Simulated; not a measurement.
# Ce2Pt2Si4, PBE: a self-consistent calculation at fixed positions

Program: an electronic-structure code (development build), plane waves with its own PAW datasets. The cell is a slab in vacuum. It was generated, and needn't be a real material.

## Input

Lengths are in Å, energies in eV and positions fractional. Keys for the starting density, mixing and convergence are left out.

```yaml
crystal:
  lattice:
    - [4.214171, 0.0, 0.0]
    - [2.103696, 9.290747, 0.0]
    - [0.0, 0.0, 12.838984]
  atoms:
    - { symbol: Ce, position: [0.019409, 0.892462, 0.13284] }
    - { symbol: Ce, position: [0.854346, 0.311445, 0.135257] }
    - { symbol: Pt, position: [0.187742, 0.559934, 0.262401] }
    - { symbol: Pt, position: [0.702968, 0.673383, 0.025656] }
    - { symbol: Si, position: [0.658881, 0.676342, 0.201825] }
    - { symbol: Si, position: [0.187939, 0.558622, 0.069509] }
    - { symbol: Si, position: [0.431532, 0.130708, 0.03228] }
    - { symbol: Si, position: [0.491314, 0.083139, 0.234659] }
kpoints:
  mp_grid: { grid: [5, 2, 1], shift: [0.5, 0.0, 0.0] }
magnetization:
  spin_polarized: false
scf:
  occupations: { method: fermi_dirac }
  lower_state_search: "off"
hamiltonian:
  pseudopotentials: { kind: paw }
  xc: pbe
basis:
  ecutwfc: 420
```

## Result

- Free energy: -40739.2531 eV per cell, -5092.4066 eV per atom (its zero depends on the PAW datasets)
- Energy extrapolated to zero smearing: -40738.9851 eV per cell
- Valence electrons: 76
- k-points at the start of the run: 6
- Spin: not polarised

Electrons near each atom are the smooth valence density's integral over a sphere (radii in Å: Ce 1.40, Pt 1.40, Si 1.40). The spheres may overlap, only waves up to 11 Å⁻¹ are summed, and the values aren't ionic charges.

| Atom | Electrons |
|---|---|
| Ce 1 | 9.30 |
| Ce 2 | 9.24 |
| Pt 3 | 16.93 |
| Pt 4 | 17.19 |
| Si 5 | 3.62 |
| Si 6 | 3.67 |
| Si 7 | 3.01 |
| Si 8 | 3.02 |

Long-wave Fourier components of the smooth valence density, as the integral over the cell of the density times exp(-iG·r), in electrons:

| h k l | d, Å | Re | Im |
|---|---|---|---|
| 0 0 1 | 12.839 | 39.4 | -46.6 |
| 0 1 0 | 9.291 | -18.7 | 18.1 |
| 0 1 1 | 7.527 | 2.96 | 24.3 |
| 0 1 -1 | 7.527 | -11.5 | -1.49 |
| 0 0 2 | 6.420 | -3.53 | -27.2 |
| 0 1 2 | 5.281 | 7.73 | 3.85 |
| 0 1 -2 | 5.281 | 3.85 | 7.78 |
| 0 2 0 | 4.645 | -0.19 | -16.8 |
| 0 2 1 | 4.368 | -17.1 | -13.4 |
| 0 2 -1 | 4.368 | -2.92 | -0.12 |
| 0 0 3 | 4.280 | 3.48 | -1.35 |
| 1 0 0 | 4.110 | 8.00 | 3.91 |
| 1 1 0 | 4.109 | -5.56 | 3.88 |
| 1 0 1 | 3.914 | -4.99 | 5.11 |

This state isn't known to be the ground state. Spin polarisation was switched off, and a magnetic state may lie much lower.
